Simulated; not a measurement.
# Pb5Au6S2, RPBE: a self-consistent calculation at fixed positions

Program: an electronic-structure code (development build), plane waves with its own PAW datasets. The cell is a crystal's, with a point defect. It was generated, and needn't be a real material.

## Input

Lengths are in Å, energies in eV and positions fractional. Keys for the starting density, mixing and convergence are left out.

```yaml
crystal:
  lattice:
    - [0.007023, 3.860491, -0.084819]
    - [6.124674, -1.918899, 0.067738]
    - [1.688909, 0.278666, -11.848165]
  atoms:
    - { symbol: Pb, position: [0.008412, 0.007509, 0.002413] }
    - { symbol: Au, position: [0.355358, 0.753454, 0.939466] }
    - { symbol: Au, position: [0.626257, 0.278816, 0.052674] }
    - { symbol: Au, position: [0.117417, 0.257118, 0.790113] }
    - { symbol: Pb, position: [0.836426, 0.758018, 0.21009] }
    - { symbol: Au, position: [0.161493, 0.253645, 0.550105] }
    - { symbol: Pb, position: [0.860019, 0.746312, 0.470655] }
    - { symbol: Pb, position: [0.221826, 0.407482, 0.244279] }
    - { symbol: Pb, position: [0.753817, 0.572418, 0.764913] }
    - { symbol: S, position: [0.26446, 0.53214, 0.402756] }
    - { symbol: S, position: [0.710616, 0.416041, 0.602828] }
    - { symbol: Au, position: [0.463312, 0.863712, 0.633349] }
    - { symbol: Au, position: [0.574605, 0.137802, 0.347244] }
kpoints:
  mp_grid: { grid: [5, 3, 2], shift: [0.0, 0.5, 0.5] }
magnetization:
  spin_polarized: false
scf:
  occupations: { method: fermi_dirac }
  lower_state_search: "off"
hamiltonian:
  pseudopotentials: { kind: paw }
  xc: rpbe
total_charge: 1
basis:
  ecutwfc: 420
```

## Result

- Free energy: -140403.8077 eV per cell, -10800.2929 eV per atom (its zero depends on the PAW datasets)
- Energy extrapolated to zero smearing: -140403.7202 eV per cell
- Valence electrons: 195
- k-points at the start of the run: 15
- Spin: not polarised

Electrons near each atom are the smooth valence density's integral over a sphere (radii in Å: Pb 1.40, Au 1.40, S 1.32). The spheres may overlap, only waves up to 11 Å⁻¹ are summed, and the values aren't ionic charges.

| Atom | Electrons |
|---|---|
| Pb 1 | 12.29 |
| Au 2 | 17.82 |
| Au 3 | 17.81 |
| Au 4 | 17.84 |
| Pb 5 | 12.09 |
| Au 6 | 18.12 |
| Pb 7 | 12.25 |
| Pb 8 | 12.47 |
| Pb 9 | 12.24 |
| S 10 | 5.94 |
| S 11 | 5.91 |
| Au 12 | 17.79 |
| Au 13 | 17.80 |

Long-wave Fourier components of the smooth valence density, as its integral over the cell times exp(-iG·r), in electrons:

| h k l | d, Å | Re | Im |
|---|---|---|---|
| 0 0 1 | 11.846 | -5.15 | 7.50 |
| 0 1 0 | 6.070 | 0.83 | -13.2 |
| 0 0 2 | 5.923 | 8.89 | -1.88 |
| 0 1 1 | 5.730 | -4.14 | 1.11 |
| 0 1 -1 | 5.125 | 7.60 | 4.24 |
| 0 1 2 | 4.563 | 17.1 | 3.11 |
| 0 1 -2 | 3.976 | 18.9 | 4.70 |
| 0 0 3 | 3.949 | 14.5 | 8.51 |
| 1 -1 0 | 3.679 | 7.15 | 7.71 |
| 1 0 0 | 3.674 | -6.31 | -4.63 |
| 1 0 1 | 3.596 | 14.0 | 6.44 |
| 0 1 3 | 3.539 | 2.72 | 5.09 |
| 1 -1 1 | 3.515 | -19.7 | -2.21 |
| 1 -1 -1 | 3.512 | 8.28 | -8.97 |

This state isn't known to be the ground state.
